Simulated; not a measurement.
# Ir2B2ZnGe, a composed functional: a self-consistent calculation at fixed positions

Program: an electronic-structure code (development build), plane waves with its own PAW datasets. The cell is a crystal's, with a point defect. It was generated, and needn't be a real material.

## Input

Lengths are in Å, energies in eV and positions fractional. Keys for the starting density, mixing and convergence are left out.

```yaml
crystal:
  lattice:
    - [0.002731, 3.189814, -0.00319]
    - [3.204014, 0.002731, -0.004594]
    - [1.613155, 1.603065, -6.821245]
  atoms:
    - { symbol: Ir, position: [0.356346, 0.351698, 0.26678] }
    - { symbol: Ir, position: [0.641029, 0.64292, 0.747181] }
    - { symbol: B, position: [0.763936, 0.246441, 0.516632] }
    - { symbol: B, position: [0.227246, 0.779457, 0.493572] }
    - { symbol: Zn, position: [0.986545, 0.035335, 0.978855] }
    - { symbol: Ge, position: [0.265459, 0.23643, 0.625944] }
kpoints:
  mp_grid: { grid: [6, 6, 3], shift: [0.0, 0.0, 0.0] }
magnetization:
  spin_polarized: false
scf:
  occupations: { method: fermi_dirac, width: 0.0282 }
  lower_state_search: "off"
hamiltonian:
  pseudopotentials: { kind: paw }
  xc: { exchange: { rpw86: 0.8, slater: 0.2 }, correlation: pbe }
basis:
  ecutwfc: 420
```

## Result

- Free energy: -31768.5605 eV per cell, -5294.7601 eV per atom (its zero depends on the PAW datasets)
- Energy extrapolated to zero smearing: -31768.5561 eV per cell
- Valence electrons: 66
- k-points at the start of the run: 56
- Spin: not polarised

Electrons near each atom are the smooth valence density's integral over a sphere (radii in Å: Ir 1.40, B 1.15, Zn 1.40, Ge 1.40). The spheres may overlap, only waves up to 11 Å⁻¹ are summed, and the values aren't ionic charges.

| Atom | Electrons |
|---|---|
| Ir 1 | 16.02 |
| Ir 2 | 16.67 |
| B 3 | 3.92 |
| B 4 | 3.54 |
| Zn 5 | 11.38 |
| Ge 6 | 15.67 |

Long-wave Fourier components of the smooth valence density, as its integral over the cell times exp(-iG·r), in electrons:

| h k l | d, Å | Re | Im |
|---|---|---|---|
| 0 0 1 | 6.817 | -5.02 | 10.7 |
| 0 0 2 | 3.409 | -10.2 | -6.23 |
| 0 1 1 | 3.121 | -0.64 | 7.17 |
| 0 1 0 | 3.117 | -3.04 | -12.0 |
| 1 0 1 | 3.107 | 0.35 | 8.51 |
| 1 0 0 | 3.105 | -4.97 | -9.13 |
| 0 1 2 | 2.622 | 10.8 | -1.28 |
| 0 1 -1 | 2.615 | 14.2 | 4.06 |
| 1 0 2 | 2.613 | 11.2 | 2.63 |
| 1 0 -1 | 2.608 | 16.0 | 7.27 |
| 0 0 3 | 2.272 | 13.7 | 8.21 |
| 1 1 1 | 2.263 | 24.8 | -5.97 |
| 1 -1 0 | 2.259 | 27.0 | 0.33 |
| 1 1 2 | 2.150 | 9.68 | 8.43 |

This state isn't known to be the ground state.
